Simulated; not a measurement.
# ZrGe2B2, r2SCAN: a self-consistent calculation at fixed positions

Program: an electronic-structure code (development build), plane waves with its own PAW datasets. The cell is a known structure type with other elements put in, at an estimated volume. It was generated, and needn't be a real material.

## Input

Lengths are in Å, energies in eV and positions fractional. Keys for the starting density, mixing and convergence are left out.

```yaml
crystal:
  lattice:
    - [0.0, 3.631888, 0.0]
    - [3.631888, 0.0, 0.0]
    - [1.815944, 1.815944, -4.687556]
  atoms:
    - { symbol: Zr, position: [0.0, 0.0, 0.0] }
    - { symbol: Ge, position: [0.38, 0.38, 0.24] }
    - { symbol: Ge, position: [0.62, 0.62, 0.76] }
    - { symbol: B, position: [0.75, 0.25, 0.5] }
    - { symbol: B, position: [0.25, 0.75, 0.5] }
kpoints:
  mp_grid: { grid: [5, 5, 4], shift: [0.0, 0.0, 0.0] }
magnetization:
  spin_polarized: false
scf:
  occupations: { method: gaussian, width: 0.0168 }
  lower_state_search: "off"
hamiltonian:
  pseudopotentials: { kind: paw }
  xc: r2scan
basis:
  ecutwfc: 500
```

## Result

- Free energy: -13109.3571 eV per cell, -2621.8714 eV per atom (its zero depends on the PAW datasets)
- Energy extrapolated to zero smearing: -13109.3569 eV per cell
- Valence electrons: 46
- k-points at the start of the run: 33
- Spin: not polarised

Electrons near each atom are the smooth valence density's integral over a sphere (radii in Å: Zr 1.40, Ge 1.40, B 1.15). The spheres may overlap, only waves up to 11 Å⁻¹ are summed, and the values aren't ionic charges.

| Atom | Electrons |
|---|---|
| Zr 1 | 10.12 |
| Ge 2 | 13.75 |
| Ge 3 | 13.75 |
| B 4 | 2.77 |
| B 5 | 2.77 |

Long-wave Fourier components of the smooth valence density, as its integral over the cell times exp(-iG·r), in electrons:

| h k l | d, Å | Re | Im |
|---|---|---|---|
| 0 0 1 | 4.688 | 5.87 | 0.00 |
| 0 1 0 | 3.387 | -8.38 | 0.00 |
| 0 1 1 | 3.387 | -8.38 | 0.00 |
| 1 0 0 | 3.387 | -8.38 | 0.00 |
| 1 0 1 | 3.387 | -8.38 | 0.00 |
| 1 1 1 | 2.568 | 20.3 | 0.00 |
| 1 -1 0 | 2.568 | 20.3 | 0.00 |
| 0 1 2 | 2.369 | 14.9 | 0.00 |
| 0 1 -1 | 2.369 | 14.9 | 0.00 |
| 1 0 2 | 2.369 | 14.9 | 0.00 |
| 1 0 -1 | 2.369 | 14.9 | 0.00 |
| 0 0 2 | 2.344 | -10.5 | 0.00 |
| 1 1 0 | 2.252 | 6.35 | 0.00 |
| 1 1 2 | 2.252 | 6.34 | 0.00 |

This state isn't known to be the ground state.
